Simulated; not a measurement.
# O3LaV, HSE06: a self-consistent calculation at fixed positions

Program: an electronic-structure code (development build), plane waves with its own PAW datasets. The cell matches entry 4124856 of the Crystallography Open Database, at 1.023 times its volume per atom.

## Input

Lengths are in Å, energies in eV and positions fractional. Keys for the starting density, mixing and convergence are left out.

```yaml
crystal:
  lattice:
    - [3.940075, 0.0, 0.0]
    - [0.0, 3.940075, 0.0]
    - [0.0, 0.0, 3.940075]
  atoms:
    - { symbol: O, position: [0.5, 0.5, 0.0], spin: 0.0 }
    - { symbol: O, position: [0.0, 0.5, 0.5], spin: 0.0 }
    - { symbol: O, position: [0.5, 0.0, 0.5], spin: 0.0 }
    - { symbol: La, position: [0.0, 0.0, 0.0], spin: 0.0 }
    - { symbol: V, position: [0.5, 0.5, 0.5], spin: 2.0 }
kpoints:
  mp_grid: { grid: [5, 5, 5], shift: [0, 0, 0] }
magnetization:
  spin_polarized: true
scf:
  occupations: { method: fermi_dirac }
hamiltonian:
  pseudopotentials: { kind: paw }
  xc: hse06
basis:
  ecutwfc: 420
```

## Result

- Free energy: -10875.1845 eV per cell, -2175.0369 eV per atom (its zero depends on the PAW datasets)
- Energy extrapolated to zero smearing: -10875.1840 eV per cell
- Valence electrons: 42
- k-points at the start of the run: 10
- Spin: collinear
- Total spin moment of the cell: about 2.0 μB

Electrons near each atom are the smooth valence density's integral over a sphere (radii in Å: O 0.95, La 1.40, V 1.40). The spheres may overlap, only waves up to 11 Å⁻¹ are summed, and the values aren't ionic charges. The spin moments are the program's own, from other spheres that don't overlap.

| Atom | Electrons | Spin moment, μB |
|---|---|---|
| O 1 | 5.77 | 0.02 |
| O 2 | 5.77 | 0.02 |
| O 3 | 5.77 | 0.02 |
| La 4 | 7.99 | 0.02 |
| V 5 | 13.16 | 1.49 |

Long-wave Fourier components of the smooth valence density, as the integral over the cell of the density times exp(-iG·r), in electrons:

| h k l | d, Å | Re | Im |
|---|---|---|---|
| 0 0 1 | 3.940 | -9.15 | 0.00 |
| 0 1 0 | 3.940 | -9.15 | 0.00 |
| 1 0 0 | 3.940 | -9.15 | 0.00 |
| 0 1 1 | 2.786 | 6.90 | 0.00 |
| 0 1 -1 | 2.786 | 7.01 | 0.00 |
| 1 0 1 | 2.786 | 6.90 | 0.00 |
| 1 0 -1 | 2.786 | 7.01 | 0.00 |
| 1 1 0 | 2.786 | 7.01 | 0.00 |
| 1 -1 0 | 2.786 | 6.90 | 0.00 |
| 1 1 1 | 2.275 | 6.41 | 0.00 |
| 1 1 -1 | 2.275 | 6.32 | 0.00 |
| 1 -1 1 | 2.275 | 6.41 | 0.00 |
| 1 -1 -1 | 2.275 | 6.41 | 0.00 |
| 0 0 2 | 1.970 | 15.8 | 0.00 |

This state isn't known to be the ground state. A hybrid can settle in a wrong state on a partly filled d or f shell, so these values are doubtful.
